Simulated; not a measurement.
# Ir2Pd4, HSE06: a self-consistent calculation at fixed positions

Program: an electronic-structure code (development build), plane waves with its own PAW datasets. The cell is a known structure type with other elements put in, at an estimated volume. It was generated, and needn't be a real material.

## Input

Lengths are in Å, energies in eV and positions fractional. Keys for the starting density, mixing and convergence are left out.

```yaml
crystal:
  lattice:
    - [0.0, 3.41689204, 3.41689204]
    - [3.41689204, 0.0, 3.41689204]
    - [3.41689204, 3.41689204, 0.0]
  atoms:
    - { symbol: Ir, position: [0.0, 0.0, 0.0], spin: 1.0 }
    - { symbol: Ir, position: [0.25, 0.25, 0.25], spin: -1.0 }
    - { symbol: Pd, position: [0.625, 0.625, 0.625], spin: 1.0 }
    - { symbol: Pd, position: [0.125, 0.625, 0.625], spin: -1.0 }
    - { symbol: Pd, position: [0.625, 0.625, 0.125], spin: 1.0 }
    - { symbol: Pd, position: [0.625, 0.125, 0.625], spin: -1.0 }
kpoints:
  mp_grid: { grid: [5, 5, 5], shift: [0, 0, 0] }
magnetization:
  spin_polarized: true
scf:
  occupations: { method: fermi_dirac }
hamiltonian:
  pseudopotentials: { kind: paw }
  xc: hse06
basis:
  ecutwfc: 420
```

## Result

- Free energy: -51769.9537 eV per cell, -8628.3256 eV per atom (its zero depends on the PAW datasets)
- Energy extrapolated to zero smearing: -51769.9079 eV per cell
- Valence electrons: 106
- k-points at the start of the run: 27
- Spin: collinear
- Total spin moment of the cell: about 4.5 μB

Electrons near each atom are the smooth valence density's integral over a sphere (radii in Å: Ir 1.40, Pd 1.40). The spheres may overlap, only waves up to 11 Å⁻¹ are summed, and the values aren't ionic charges. The spin moments are the program's own, from other spheres that don't overlap.

| Atom | Electrons | Spin moment, μB |
|---|---|---|
| Ir 1 | 15.81 | 1.47 |
| Ir 2 | 15.81 | 1.47 |
| Pd 3 | 18.11 | 0.45 |
| Pd 4 | 18.11 | 0.45 |
| Pd 5 | 18.11 | 0.45 |
| Pd 6 | 18.11 | 0.45 |

Long-wave Fourier components of the smooth valence density, as its integral over the cell times exp(-iG·r), in electrons:

| h k l | d, Å | Re | Im |
|---|---|---|---|
| 0 0 1 | 3.946 | -7.28 | 7.28 |
| 0 1 0 | 3.946 | -7.28 | 7.28 |
| 1 0 0 | 3.946 | -7.28 | 7.28 |
| 1 1 1 | 3.946 | -7.28 | -7.28 |
| 0 1 -1 | 2.416 | 15.3 | 0.00 |
| 1 0 -1 | 2.416 | 15.3 | 0.00 |
| 1 1 2 | 2.416 | 15.3 | 0.00 |
| 1 -1 0 | 2.416 | 15.3 | 0.00 |
| 1 2 1 | 2.416 | 15.3 | 0.00 |
| 2 1 1 | 2.416 | 15.3 | 0.00 |
| 0 1 2 | 2.061 | 16.9 | 16.9 |
| 0 2 1 | 2.061 | 16.9 | 16.9 |
| 1 0 2 | 2.061 | 16.9 | 16.9 |
| 1 1 -1 | 2.061 | 16.9 | -16.9 |

This state isn't known to be the ground state.
